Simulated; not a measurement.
# Te4Ho4, LDA: a self-consistent calculation at fixed positions

Program: an electronic-structure code (development build), plane waves with its own PAW datasets. The cell is strained, with displaced atoms. It was generated, and needn't be a real material.

## Input

Lengths are in Å, energies in eV and positions fractional. Keys for the starting density, mixing and convergence are left out.

```yaml
crystal:
  lattice:
    - [-6.20626, -0.009412, -0.161637]
    - [0.161637, 0.143304, 6.047284]
    - [3.193361, 6.392184, 3.247765]
  atoms:
    - { symbol: Te, position: [0.788183, 0.237652, 0.493334] }
    - { symbol: Te, position: [0.186179, 0.702565, 0.5211] }
    - { symbol: Te, position: [0.992581, 0.44158, 0.018589] }
    - { symbol: Te, position: [0.551115, 0.971727, 0.048088] }
    - { symbol: Ho, position: [0.002954, 0.021388, 0.020127] }
    - { symbol: Ho, position: [0.495961, 0.553603, 0.950366] }
    - { symbol: Ho, position: [0.769151, 0.739361, 0.495698] }
    - { symbol: Ho, position: [0.252217, 0.235062, 0.477636] }
kpoints:
  mp_grid: { grid: [3, 4, 3], shift: [0.0, 0.0, 0.5] }
magnetization:
  spin_polarized: false
scf:
  occupations: { method: fermi_dirac }
  lower_state_search: "off"
hamiltonian:
  pseudopotentials: { kind: paw }
  xc: lda
basis:
  ecutwfc: 420
```

## Result

- Free energy: -71709.7057 eV per cell, -8963.7132 eV per atom (its zero depends on the PAW datasets)
- Energy extrapolated to zero smearing: -71708.3379 eV per cell
- Valence electrons: 148
- k-points at the start of the run: 19
- Spin: not polarised

Electrons near each atom are the smooth valence density's integral over a sphere (radii in Å: Te 1.40, Ho 1.40). The spheres may overlap, only waves up to 11 Å⁻¹ are summed, and the values aren't ionic charges.

| Atom | Electrons |
|---|---|
| Te 1 | 14.26 |
| Te 2 | 14.45 |
| Te 3 | 14.41 |
| Te 4 | 14.33 |
| Ho 5 | 19.13 |
| Ho 6 | 19.04 |
| Ho 7 | 19.20 |
| Ho 8 | 19.01 |

Long-wave Fourier components of the smooth valence density, as its integral over the cell times exp(-iG·r), in electrons:

| h k l | d, Å | Re | Im |
|---|---|---|---|
| 0 0 1 | 6.311 | -1.46 | -4.30 |
| 1 0 -1 | 5.567 | -10.1 | 8.11 |
| 1 0 0 | 5.562 | 11.1 | 4.72 |
| 0 1 1 | 5.546 | -2.18 | -9.58 |
| 0 1 0 | 5.350 | -0.85 | 0.56 |
| 1 -1 -1 | 4.443 | -0.27 | 16.1 |
| 1 1 0 | 4.215 | -2.74 | -5.28 |
| 1 -1 -2 | 3.694 | 15.7 | -7.83 |
| 1 -1 0 | 3.575 | 18.2 | 13.6 |
| 1 1 1 | 3.558 | 19.4 | -4.27 |
| 0 1 2 | 3.529 | 3.75 | -14.8 |
| 1 0 -2 | 3.483 | 10.5 | 14.1 |
| 1 0 1 | 3.479 | -5.53 | -1.88 |
| 1 1 -1 | 3.455 | 19.5 | -24.0 |

This state isn't known to be the ground state.
